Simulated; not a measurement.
# CH4, LDA: a self-consistent calculation at fixed positions

Program: an electronic-structure code (development build), plane waves with its own PAW datasets. The system is an isolated atom, molecule or cluster in a periodic box.

## Input

Lengths are in Å, energies in eV and positions fractional. Keys for the starting density, mixing and convergence are left out.

```yaml
crystal:
  lattice:
    - [10.731588, 0.0, 0.0]
    - [0.0, 10.79637, 0.0]
    - [0.0, 0.0, 10.575093]
  atoms:
    - { symbol: C, position: [0.515396718, 0.486889988, 0.470759373] }
    - { symbol: H, position: [0.545170672, 0.579647721, 0.43904323] }
    - { symbol: H, position: [0.577110204, 0.420352279, 0.429147891] }
    - { symbol: H, position: [0.520464726, 0.481082566, 0.570852109] }
    - { symbol: H, position: [0.422889796, 0.472190916, 0.437222073] }
kpoints:
  mp_grid: { grid: [1, 1, 1], shift: [0.0, 0.0, 0.0] }
magnetization:
  spin_polarized: false
scf:
  occupations: { method: fixed }
  lower_state_search: "off"
hamiltonian:
  pseudopotentials: { kind: paw }
  xc: lda
basis:
  ecutwfc: 420
```

## Result

- Free energy: -306.1360 eV per cell, -61.2272 eV per atom (its zero depends on the PAW datasets)
- Valence electrons: 8
- k-points at the start of the run: 1
- Spin: not polarised

Electrons near each atom are the smooth valence density's integral over a sphere (radii in Å: C 1.06, H 0.66). The spheres may overlap, only waves up to 11 Å⁻¹ are summed, and the values aren't ionic charges.

| Atom | Electrons |
|---|---|
| C 1 | 4.66 |
| H 2 | 0.84 |
| H 3 | 0.88 |
| H 4 | 0.89 |
| H 5 | 0.89 |

Long-wave Fourier components of the smooth valence density, as its integral over the cell times exp(-iG·r), in electrons:

| h k l | d, Å | Re | Im |
|---|---|---|---|
| 0 1 0 | 10.796 | -7.44 | -0.60 |
| 1 0 0 | 10.732 | -7.42 | 0.76 |
| 0 0 1 | 10.575 | -7.30 | -1.43 |
| 1 1 0 | 7.611 | 6.96 | -0.14 |
| 1 -1 0 | 7.611 | 6.86 | -1.19 |
| 0 1 1 | 7.555 | 6.71 | 1.82 |
| 0 1 -1 | 7.555 | 6.90 | -0.75 |
| 1 0 1 | 7.532 | 6.92 | 0.59 |
| 1 0 -1 | 7.532 | 6.65 | -1.97 |
| 1 1 1 | 6.178 | -6.40 | -1.04 |
| 1 1 -1 | 6.178 | -6.34 | 1.30 |
| 1 -1 1 | 6.178 | -6.46 | -0.07 |
| 1 -1 -1 | 6.178 | -6.11 | 2.22 |
| 0 2 0 | 5.398 | 5.99 | 1.05 |

This state isn't known to be the ground state.
